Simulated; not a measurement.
# ZrCs2Br6, PBE: a self-consistent calculation at fixed positions

Program: an electronic-structure code (development build), plane waves with its own PAW datasets. The cell is a known structure type with other elements put in, then strained and with its atoms displaced. It was generated, and needn't be a real material.

## Input

Lengths are in Å, energies in eV and positions fractional. Keys for the starting density, mixing and convergence are left out.

```yaml
crystal:
  lattice:
    - [0.000285, 5.577086, 5.577139]
    - [5.577435, -0.000122, 5.577547]
    - [5.577407, 5.577465, -9.4e-05]
  atoms:
    - { symbol: Zr, position: [0.996363, 0.021429, 0.9767] }
    - { symbol: Cs, position: [0.256317, 0.256689, 0.257322] }
    - { symbol: Cs, position: [0.756737, 0.753849, 0.739642] }
    - { symbol: Br, position: [0.772706, 0.219495, 0.241655] }
    - { symbol: Br, position: [0.234614, 0.754164, 0.23771] }
    - { symbol: Br, position: [0.214837, 0.72687, 0.774074] }
    - { symbol: Br, position: [0.787148, 0.200397, 0.769188] }
    - { symbol: Br, position: [0.240144, 0.245853, 0.767135] }
    - { symbol: Br, position: [0.755962, 0.742703, 0.274442] }
kpoints:
  mp_grid: { grid: [3, 3, 3], shift: [0.0, 0.0, 0.0] }
magnetization:
  spin_polarized: false
scf:
  occupations: { method: fermi_dirac, width: 0.0344 }
  lower_state_search: "off"
hamiltonian:
  pseudopotentials: { kind: paw }
  xc: pbe
basis:
  ecutwfc: 420
```

## Result

- Free energy: -32238.9041 eV per cell, -3582.1005 eV per atom (its zero depends on the PAW datasets)
- Energy extrapolated to zero smearing: -32238.9041 eV per cell
- Valence electrons: 72
- k-points at the start of the run: 14
- Spin: not polarised

Electrons near each atom are the smooth valence density's integral over a sphere (radii in Å: Zr 1.40, Cs 1.40, Br 1.40). The spheres may overlap, only waves up to 11 Å⁻¹ are summed, and the values aren't ionic charges.

| Atom | Electrons |
|---|---|
| Zr 1 | 9.95 |
| Cs 2 | 6.67 |
| Cs 3 | 6.68 |
| Br 4 | 6.11 |
| Br 5 | 6.08 |
| Br 6 | 6.07 |
| Br 7 | 6.23 |
| Br 8 | 6.09 |
| Br 9 | 6.06 |

Long-wave Fourier components of the smooth valence density, as the integral over the cell of the density times exp(-iG·r), in electrons:

| h k l | d, Å | Re | Im |
|---|---|---|---|
| 0 1 0 | 6.440 | 11.7 | -0.67 |
| 0 0 1 | 6.440 | 11.0 | 1.15 |
| 1 1 1 | 6.440 | 11.8 | 0.17 |
| 1 0 0 | 6.440 | 14.4 | 0.09 |
| 1 1 0 | 5.577 | 7.29 | 2.40 |
| 1 0 1 | 5.577 | 8.04 | 1.50 |
| 0 1 1 | 5.577 | 7.78 | -0.64 |
| 0 1 -1 | 3.944 | 8.13 | -3.44 |
| 1 2 1 | 3.944 | 8.25 | -2.40 |
| 1 1 2 | 3.944 | 7.93 | -2.12 |
| 1 -1 0 | 3.944 | 8.97 | 3.68 |
| 1 0 -1 | 3.944 | 8.48 | -3.73 |
| 2 1 1 | 3.944 | 8.04 | 1.82 |
| 1 2 0 | 3.363 | 6.50 | -1.74 |

This state isn't known to be the ground state.
